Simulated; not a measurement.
# Cd4Pd4La4, PBE: a self-consistent calculation at fixed positions

Program: an electronic-structure code (development build), plane waves with its own PAW datasets. The cell is a known structure type with other elements put in, then strained and with its atoms displaced. It was generated, and needn't be a real material.

## Input

Lengths are in Å, energies in eV and positions fractional. Keys for the starting density, mixing and convergence are left out.

```yaml
crystal:
  lattice:
    - [7.611757, 0.110992, -0.167833]
    - [0.065444, 4.452436, -0.058736]
    - [-0.194339, -0.115349, 8.563922]
  atoms:
    - { symbol: Cd, position: [0.131758, 0.240033, 0.067041] }
    - { symbol: Cd, position: [0.378908, 0.743193, 0.54926] }
    - { symbol: Cd, position: [0.642686, 0.257095, 0.441056] }
    - { symbol: Cd, position: [0.847129, 0.760755, 0.940202] }
    - { symbol: Pd, position: [0.256314, 0.246687, 0.38219] }
    - { symbol: Pd, position: [0.238885, 0.740854, 0.868273] }
    - { symbol: Pd, position: [0.779706, 0.270361, 0.126231] }
    - { symbol: Pd, position: [0.745093, 0.787929, 0.636812] }
    - { symbol: La, position: [0.033262, 0.244021, 0.678544] }
    - { symbol: La, position: [0.449554, 0.758387, 0.167198] }
    - { symbol: La, position: [0.535131, 0.248022, 0.839201] }
    - { symbol: La, position: [0.969212, 0.735, 0.316135] }
kpoints:
  mp_grid: { grid: [3, 4, 2], shift: [0.5, 0.5, 0.5] }
magnetization:
  spin_polarized: false
scf:
  occupations: { method: fermi_dirac }
  lower_state_search: "off"
hamiltonian:
  pseudopotentials: { kind: paw }
  xc: pbe
basis:
  ecutwfc: 420
```

## Result

- Free energy: -85917.3392 eV per cell, -7159.7783 eV per atom (its zero depends on the PAW datasets)
- Energy extrapolated to zero smearing: -85917.1997 eV per cell
- Valence electrons: 196
- k-points at the start of the run: 12
- Spin: not polarised

Electrons near each atom are the smooth valence density's integral over a sphere (radii in Å: Cd 1.40, Pd 1.40, La 1.40). The spheres may overlap, only waves up to 11 Å⁻¹ are summed, and the values aren't ionic charges.

| Atom | Electrons |
|---|---|
| Cd 1 | 18.86 |
| Cd 2 | 18.81 |
| Cd 3 | 18.79 |
| Cd 4 | 18.87 |
| Pd 5 | 17.29 |
| Pd 6 | 17.27 |
| Pd 7 | 17.32 |
| Pd 8 | 17.30 |
| La 9 | 8.19 |
| La 10 | 8.20 |
| La 11 | 8.21 |
| La 12 | 8.21 |

Long-wave Fourier components of the smooth valence density, as its integral over the cell times exp(-iG·r), in electrons:

| h k l | d, Å | Re | Im |
|---|---|---|---|
| 0 0 1 | 8.555 | 0.82 | -0.39 |
| 1 0 0 | 7.604 | 1.56 | 2.02 |
| 1 0 -1 | 5.812 | 34.7 | 4.20 |
| 1 0 1 | 5.563 | 29.3 | -0.76 |
| 0 1 0 | 4.450 | 1.82 | -0.36 |
| 0 0 2 | 4.278 | 31.2 | 0.53 |
| 0 1 -1 | 3.990 | 41.2 | -2.44 |
| 0 1 1 | 3.907 | -42.4 | 4.60 |
| 1 1 0 | 3.889 | 0.50 | -2.60 |
| 2 0 0 | 3.802 | -43.0 | 3.59 |
| 1 0 -2 | 3.801 | -23.4 | 3.96 |
| 1 -1 0 | 3.794 | 1.56 | 6.27 |
| 1 0 2 | 3.660 | 13.2 | -4.03 |
| 1 1 -1 | 3.602 | 3.21 | -1.69 |

This state isn't known to be the ground state.
